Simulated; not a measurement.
# CuO6FeBa2, PBE: a self-consistent calculation at fixed positions

Program: an electronic-structure code (development build), plane waves with its own PAW datasets. The cell is a known structure type with other elements put in, then strained and with its atoms displaced. It was generated, and needn't be a real material.

## Input

Lengths are in Å, energies in eV and positions fractional. Keys for the starting density, mixing and convergence are left out.

```yaml
crystal:
  lattice:
    - [0.085268, 5.542557, 0.006781]
    - [5.350844, 0.085268, 0.008151]
    - [2.711755, 2.808671, -4.138537]
  atoms:
    - { symbol: Cu, position: [0.007287, 0.012096, 0.004576] }
    - { symbol: O, position: [0.25102, 0.219554, 0.99798] }
    - { symbol: O, position: [0.270963, 0.77427, 0.972178] }
    - { symbol: O, position: [0.761334, 0.738662, 0.995758] }
    - { symbol: O, position: [0.745559, 0.234747, 0.001027] }
    - { symbol: Fe, position: [0.50528, 0.500723, 0.008669] }
    - { symbol: O, position: [0.264048, 0.272229, 0.464879] }
    - { symbol: O, position: [0.710523, 0.734837, 0.555039] }
    - { symbol: Ba, position: [0.748452, 0.207145, 0.514336] }
    - { symbol: Ba, position: [0.260003, 0.735024, 0.51228] }
kpoints:
  mp_grid: { grid: [4, 4, 4], shift: [0.0, 0.0, 0.5] }
magnetization:
  spin_polarized: false
scf:
  occupations: { method: fermi_dirac }
  lower_state_search: "off"
hamiltonian:
  pseudopotentials: { kind: paw }
  xc: pbe
basis:
  ecutwfc: 420
```

## Result

- Free energy: -26409.2017 eV per cell, -2640.9202 eV per atom (its zero depends on the PAW datasets)
- Energy extrapolated to zero smearing: -26409.0217 eV per cell
- Valence electrons: 91
- k-points at the start of the run: 32
- Spin: not polarised

Electrons near each atom are the smooth valence density's integral over a sphere (radii in Å: Cu 1.40, O 0.95, Fe 1.40, Ba 1.40). The spheres may overlap, only waves up to 11 Å⁻¹ are summed, and the values aren't ionic charges.

| Atom | Electrons |
|---|---|
| Cu 1 | 19.57 |
| O 2 | 5.65 |
| O 3 | 5.61 |
| O 4 | 5.60 |
| O 5 | 5.62 |
| Fe 6 | 16.67 |
| O 7 | 5.60 |
| O 8 | 5.62 |
| Ba 9 | 7.47 |
| Ba 10 | 7.44 |

Long-wave Fourier components of the smooth valence density, as its integral over the cell times exp(-iG·r), in electrons:

| h k l | d, Å | Re | Im |
|---|---|---|---|
| 1 0 0 | 4.612 | 0.38 | -0.42 |
| 1 0 1 | 4.602 | 2.65 | -0.15 |
| 0 1 0 | 4.501 | 4.83 | -0.95 |
| 0 1 1 | 4.489 | 1.28 | -0.79 |
| 0 0 1 | 4.146 | 28.8 | 1.45 |
| 1 1 1 | 3.910 | 28.3 | -5.44 |
| 1 -1 0 | 3.789 | 28.4 | 1.73 |
| 1 1 0 | 2.850 | 22.5 | -3.15 |
| 1 1 2 | 2.839 | 22.4 | -4.01 |
| 1 -1 1 | 2.798 | 22.1 | -4.71 |
| 1 -1 -1 | 2.796 | 22.5 | -1.64 |
| 2 0 1 | 2.770 | 21.7 | -2.31 |
| 0 2 1 | 2.674 | 21.2 | -5.09 |
| 1 0 -1 | 2.476 | 5.64 | 0.21 |

This state isn't known to be the ground state.
